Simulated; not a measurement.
# O8Pd4Cr12, a composed functional: a self-consistent calculation at fixed positions

Program: an electronic-structure code (development build), plane waves with its own PAW datasets. The cell is a known structure type with other elements put in, at an estimated volume. It was generated, and needn't be a real material.

## Input

Lengths are in Å, energies in eV and positions fractional. Keys for the starting density, mixing and convergence are left out.

```yaml
crystal:
  lattice:
    - [4.703628, 0.0, 5.099905]
    - [7.055442, 4.695013, -2.549952]
    - [2.351814, 4.695013, 2.549953]
  atoms:
    - { symbol: O, position: [0.0, 0.135, 0.135] }
    - { symbol: O, position: [0.5, 0.635, 0.635] }
    - { symbol: O, position: [0.0, 0.865, 0.865] }
    - { symbol: O, position: [0.5, 0.365, 0.365] }
    - { symbol: O, position: [0.02, 0.385, 0.345] }
    - { symbol: O, position: [0.52, 0.885, 0.845] }
    - { symbol: O, position: [0.48, 0.115, 0.155] }
    - { symbol: O, position: [0.98, 0.615, 0.655] }
    - { symbol: Pd, position: [0.0, 0.0, 0.0], spin: 1.0 }
    - { symbol: Pd, position: [0.5, 0.5, 0.5], spin: 1.0 }
    - { symbol: Pd, position: [0.25, 0.75, 0.25], spin: 1.0 }
    - { symbol: Pd, position: [0.75, 0.25, 0.75], spin: 1.0 }
    - { symbol: Cr, position: [0.385, 0.375, 0.105], spin: 3.0 }
    - { symbol: Cr, position: [0.885, 0.875, 0.605], spin: 3.0 }
    - { symbol: Cr, position: [0.365, 0.875, 0.645], spin: 3.0 }
    - { symbol: Cr, position: [0.865, 0.375, 0.145], spin: 3.0 }
    - { symbol: Cr, position: [0.115, 0.125, 0.395], spin: 3.0 }
    - { symbol: Cr, position: [0.615, 0.625, 0.895], spin: 3.0 }
    - { symbol: Cr, position: [0.135, 0.625, 0.855], spin: 3.0 }
    - { symbol: Cr, position: [0.635, 0.125, 0.355], spin: 3.0 }
    - { symbol: Cr, position: [0.375, 0.125, 0.875], spin: 3.0 }
    - { symbol: Cr, position: [0.875, 0.625, 0.375], spin: 3.0 }
    - { symbol: Cr, position: [0.125, 0.375, 0.625], spin: 3.0 }
    - { symbol: Cr, position: [0.625, 0.875, 0.125], spin: 3.0 }
kpoints:
  mp_grid: { grid: [3, 3, 5], shift: [0.5, 0.5, 0.0] }
magnetization:
  spin_polarized: true
scf:
  occupations: { method: fermi_dirac }
hamiltonian:
  pseudopotentials: { kind: paw }
  xc: { exchange: { rpw86: 0.6, slater: 0.4 }, correlation: vwn5 }
basis:
  ecutwfc: 420
```

## Result

- Free energy: -73076.4855 eV per cell, -3044.8536 eV per atom (its zero depends on the PAW datasets)
- Energy extrapolated to zero smearing: -73076.1215 eV per cell
- Valence electrons: 288
- k-points at the start of the run: 23 (the crystal's symmetry wasn't imposed)
- Spin: collinear

Electrons near each atom are the smooth valence density's integral over a sphere (radii in Å: O 0.95, Pd 1.40, Cr 1.40). The spheres may overlap, only waves up to 11 Å⁻¹ are summed, and the values aren't ionic charges. The spin moments are the program's own, from other spheres that don't overlap.

| Atom | Electrons | Spin moment, μB |
|---|---|---|
| O 1 | 5.98 | 0.00 |
| O 2 | 5.98 | 0.00 |
| O 3 | 5.98 | 0.00 |
| O 4 | 5.98 | 0.00 |
| O 5 | 5.98 | 0.00 |
| O 6 | 5.98 | 0.00 |
| O 7 | 5.98 | 0.00 |
| O 8 | 5.98 | 0.00 |
| Pd 9 | 18.76 | 0.00 |
| Pd 10 | 18.76 | 0.00 |
| Pd 11 | 18.76 | 0.00 |
| Pd 12 | 18.76 | 0.00 |
| Cr 13 | 14.32 | -1.66 |
| Cr 14 | 14.32 | -1.66 |
| Cr 15 | 14.32 | -1.66 |
| Cr 16 | 14.32 | -1.66 |
| Cr 17 | 14.32 | 1.66 |
| Cr 18 | 14.32 | 1.66 |
| Cr 19 | 14.32 | 1.66 |
| Cr 20 | 14.32 | 1.66 |
| Cr 21 | 14.02 | -2.19 |
| Cr 22 | 14.02 | -2.19 |
| Cr 23 | 14.02 | 2.19 |
| Cr 24 | 14.02 | 2.19 |

Long-wave Fourier components of the smooth valence density, as its integral over the cell times exp(-iG·r), in electrons:

| h k l | d, Å | Re | Im |
|---|---|---|---|
| 0 1 1 | 4.695 | 8.10 | 0.00 |
| 1 1 0 | 4.205 | 14.2 | 0.00 |
| 1 2 1 | 4.205 | 14.2 | 0.00 |
| 0 1 -1 | 2.784 | 32.3 | 0.00 |
| 2 2 2 | 2.784 | -32.3 | 0.00 |
| 2 0 0 | 2.784 | 32.3 | 0.00 |
| 0 3 1 | 2.784 | -32.3 | 0.00 |
| 1 3 2 | 2.606 | -2.39 | 0.00 |
| 1 0 -1 | 2.606 | -2.39 | 0.00 |
| 2 -1 1 | 2.550 | -30.1 | 0.00 |
| 2 3 1 | 2.352 | 103 | 0.00 |
| 0 2 2 | 2.348 | 101 | 0.00 |
| 2 0 2 | 2.241 | 60.9 | 0.00 |
| 2 -2 0 | 2.241 | 60.9 | 0.00 |

This state isn't known to be the ground state.
